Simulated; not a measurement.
# S4Re4Nb2, PBEsol with spin-orbit coupling: a self-consistent calculation at fixed positions

Program: an electronic-structure code (development build), plane waves with its own PAW datasets. The cell is a known structure type with other elements put in, at an estimated volume. It was generated, and needn't be a real material.

## Input

Lengths are in Å, energies in eV and positions fractional. Keys for the starting density, mixing and convergence are left out.

```yaml
crystal:
  lattice:
    - [2.944675, 5.020226, 0.0]
    - [-2.889091, 5.020226, 0.0]
    - [-0.066011, -2.760759, 5.78525]
  atoms:
    - { symbol: S, position: [0.0388, 0.7434, 0.1332] }
    - { symbol: S, position: [0.9612, 0.2566, 0.8668] }
    - { symbol: Re, position: [0.6519, 0.582, 0.2301] }
    - { symbol: Re, position: [0.3481, 0.418, 0.7699] }
    - { symbol: S, position: [0.0907, 0.0785, 0.3254] }
    - { symbol: S, position: [0.9093, 0.9215, 0.6746] }
    - { symbol: Nb, position: [0.2534, 0.8742, 0.0003] }
    - { symbol: Nb, position: [0.7466, 0.1258, 0.9997] }
    - { symbol: Re, position: [0.5222, 0.8284, 0.77] }
    - { symbol: Re, position: [0.4778, 0.1716, 0.23] }
kpoints:
  mp_grid: { grid: [4, 4, 3], shift: [0.0, 0.0, 0.0] }
magnetization:
  noncollinear: true
  spin_orbit: true
scf:
  occupations: { method: fermi_dirac, width: 0.0437 }
hamiltonian:
  pseudopotentials: { kind: paw_fr }
  xc: pbesol
basis:
  ecutwfc: 420
```

## Result

- Free energy: -55567.6479 eV per cell, -5556.7648 eV per atom (its zero depends on the PAW datasets)
- Energy extrapolated to zero smearing: -55567.6172 eV per cell
- Valence electrons: 110
- k-points at the start of the run: 26
- Spin: spinor wavefunctions, with every site's spin moment under 0.01 μB

Electrons near each atom are the smooth valence density's integral over a sphere (radii in Å: S 1.32, Re 1.40, Nb 1.40). The spheres may overlap, only waves up to 11 Å⁻¹ are summed, and the values aren't ionic charges.

| Atom | Electrons |
|---|---|
| S 1 | 5.94 |
| S 2 | 5.94 |
| Re 3 | 13.67 |
| Re 4 | 13.67 |
| S 5 | 5.92 |
| S 6 | 5.92 |
| Nb 7 | 13.21 |
| Nb 8 | 13.21 |
| Re 9 | 13.67 |
| Re 10 | 13.67 |

Long-wave Fourier components of the smooth valence density, as its integral over the cell times exp(-iG·r), in electrons:

| h k l | d, Å | Re | Im |
|---|---|---|---|
| 0 0 1 | 5.785 | 29.9 | 0.00 |
| 1 0 0 | 4.908 | -21.7 | 0.00 |
| 0 1 0 | 4.902 | 12.1 | 0.00 |
| 1 1 -1 | 4.676 | 16.2 | 0.00 |
| 1 1 0 | 4.531 | 8.11 | 0.00 |
| 1 0 -1 | 4.286 | -12.2 | 0.00 |
| 0 1 -1 | 4.242 | 14.5 | 0.00 |
| 0 1 1 | 3.382 | 2.42 | 0.00 |
| 1 0 1 | 3.364 | 5.75 | 0.00 |
| 1 1 -2 | 3.123 | 8.21 | 0.00 |
| 1 1 1 | 2.995 | 4.73 | 0.00 |
| 1 -1 0 | 2.917 | 2.55 | 0.00 |
| 2 1 -1 | 2.900 | -3.58 | 0.00 |
| 0 0 2 | 2.893 | -20.5 | 0.00 |

This state isn't known to be the ground state.
